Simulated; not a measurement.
# Bi2YIO6Hg, a composed functional: a self-consistent calculation at fixed positions

Program: an electronic-structure code (development build), plane waves with its own PAW datasets. The cell is a stack of two films. It was generated, and needn't be a real material.

## Input

Lengths are in Å, energies in eV and positions fractional. Keys for the starting density, mixing and convergence are left out.

```yaml
crystal:
  lattice:
    - [3.787211, 0.045661, 0.055628]
    - [0.406466, 3.71008, -0.090608]
    - [0.210415, -0.365902, 14.478509]
  atoms:
    - { symbol: Bi, position: [0.722573, 0.28052, 0.274884] }
    - { symbol: Bi, position: [0.677778, 0.341949, 0.672141] }
    - { symbol: "Y", position: [0.196989, 0.814414, 0.473699] }
    - { symbol: I, position: [0.164473, 0.817102, 0.090257] }
    - { symbol: O, position: [0.699184, 0.811231, 0.364249] }
    - { symbol: O, position: [0.182672, 0.297551, 0.366216] }
    - { symbol: O, position: [0.681554, 0.836596, 0.577448] }
    - { symbol: O, position: [0.197996, 0.289978, 0.585726] }
    - { symbol: Hg, position: [0.419003, 0.552265, 0.930511] }
    - { symbol: O, position: [0.0118, 0.176511, 0.816585] }
    - { symbol: O, position: [0.601088, 0.223219, 0.824226] }
kpoints:
  mp_grid: { grid: [5, 5, 2], shift: [0.5, 0.0, 0.0] }
magnetization:
  spin_polarized: false
scf:
  occupations: { method: fermi_dirac }
  lower_state_search: "off"
hamiltonian:
  pseudopotentials: { kind: paw }
  xc: { exchange: r2scan, correlation: pbesol }
basis:
  ecutwfc: 500
```

## Result

- Free energy: -53515.1711 eV per cell, -4865.0156 eV per atom (its zero depends on the PAW datasets)
- Energy extrapolated to zero smearing: -53515.1552 eV per cell
- Valence electrons: 114
- k-points at the start of the run: 26
- Spin: not polarised

Electrons near each atom are the smooth valence density's integral over a sphere (radii in Å: Bi 1.40, Y 1.40, I 1.40, O 0.95, Hg 1.40). The spheres may overlap, only waves up to 11 Å⁻¹ are summed, and the values aren't ionic charges.

| Atom | Electrons |
|---|---|
| Bi 1 | 12.65 |
| Bi 2 | 12.66 |
| Y 3 | 8.73 |
| I 4 | 15.18 |
| O 5 | 5.70 |
| O 6 | 5.69 |
| O 7 | 5.70 |
| O 8 | 5.71 |
| Hg 9 | 18.65 |
| O 10 | 5.54 |
| O 11 | 5.68 |

Long-wave Fourier components of the smooth valence density, as its integral over the cell times exp(-iG·r), in electrons:

| h k l | d, Å | Re | Im |
|---|---|---|---|
| 0 0 1 | 14.459 | -1.00 | 3.82 |
| 0 0 2 | 7.230 | 4.67 | 6.65 |
| 0 0 3 | 4.820 | 10.0 | 9.52 |
| 1 0 0 | 3.758 | -9.19 | -3.15 |
| 0 1 0 | 3.701 | -8.41 | -5.67 |
| 1 0 1 | 3.668 | -9.30 | -23.5 |
| 0 1 -1 | 3.631 | -19.5 | 17.4 |
| 0 0 4 | 3.615 | -17.4 | -8.95 |
| 1 0 -1 | 3.607 | -2.34 | -2.75 |
| 0 1 1 | 3.542 | 3.02 | 0.56 |
| 1 0 2 | 3.383 | -1.40 | -37.1 |
| 0 1 -2 | 3.366 | -7.68 | 38.2 |
| 1 0 -2 | 3.288 | -0.85 | -17.4 |
| 0 1 2 | 3.228 | 5.67 | 21.3 |

This state isn't known to be the ground state.
